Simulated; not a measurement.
# Se2Ag2Pd2, PBEsol: a self-consistent calculation at fixed positions

Program: an electronic-structure code (development build), plane waves with its own PAW datasets. The cell is a known structure type with other elements put in, at an estimated volume. It was generated, and needn't be a real material.

## Input

Lengths are in Å, energies in eV and positions fractional. Keys for the starting density, mixing and convergence are left out.

```yaml
crystal:
  lattice:
    - [2.12192193, 3.4807883, 0.0]
    - [2.12192193, -3.4807883, 0.0]
    - [0.0, 0.0, -8.35180009]
  atoms:
    - { symbol: Se, position: [0.8, 0.2, 0.75] }
    - { symbol: Se, position: [0.2, 0.8, 0.25] }
    - { symbol: Ag, position: [0.0, 0.0, 0.0] }
    - { symbol: Ag, position: [0.0, 0.0, 0.5] }
    - { symbol: Pd, position: [0.46, 0.54, 0.75], spin: 1, spin_axis: [0.41512, -0.62665, -0.65953] }
    - { symbol: Pd, position: [0.54, 0.46, 0.25], spin: 1, spin_axis: [0.0427, -0.47184, 0.88065] }
kpoints:
  mp_grid: { grid: [5, 5, 2], shift: [0.5, 0.5, 0.0] }
magnetization:
  noncollinear: true
  spin_orbit: false
scf:
  occupations: { method: fermi_dirac }
hamiltonian:
  pseudopotentials: { kind: paw }
  xc: pbesol
basis:
  ecutwfc: 420
```

## Result

- Free energy: -39705.9953 eV per cell, -6617.6659 eV per atom (its zero depends on the PAW datasets)
- Energy extrapolated to zero smearing: -39705.9415 eV per cell
- Valence electrons: 106
- k-points at the start of the run: 18
- Spin: spinor wavefunctions, with every site's spin moment under 0.01 μB

Electrons near each atom are the smooth valence density's integral over a sphere (radii in Å: Se 1.40, Ag 1.40, Pd 1.40). The spheres may overlap, only waves up to 11 Å⁻¹ are summed, and the values aren't ionic charges.

| Atom | Electrons |
|---|---|
| Se 1 | 15.39 |
| Se 2 | 15.39 |
| Ag 3 | 18.06 |
| Ag 4 | 18.06 |
| Pd 5 | 17.44 |
| Pd 6 | 17.44 |

Long-wave Fourier components of the smooth valence density, as its integral over the cell times exp(-iG·r), in electrons:

| h k l | d, Å | Re | Im |
|---|---|---|---|
| 0 0 2 | 4.176 | -23.6 | 0.00 |
| 0 1 0 | 3.624 | 10.1 | 0.00 |
| 1 0 0 | 3.624 | 10.1 | 0.00 |
| 1 -1 0 | 3.481 | 31.3 | 0.00 |
| 0 1 1 | 3.324 | 15.7 | 0.00 |
| 0 1 -1 | 3.324 | -15.7 | 0.00 |
| 1 0 1 | 3.324 | -15.7 | 0.00 |
| 1 0 -1 | 3.324 | 15.7 | 0.00 |
| 1 -1 1 | 3.213 | -25.1 | 0.00 |
| 1 -1 -1 | 3.213 | 25.1 | 0.00 |
| 0 1 2 | 2.737 | 38.0 | 0.00 |
| 0 1 -2 | 2.737 | 38.0 | 0.00 |
| 1 0 2 | 2.737 | 38.0 | 0.00 |
| 1 0 -2 | 2.737 | 38.0 | 0.00 |

This state isn't known to be the ground state.
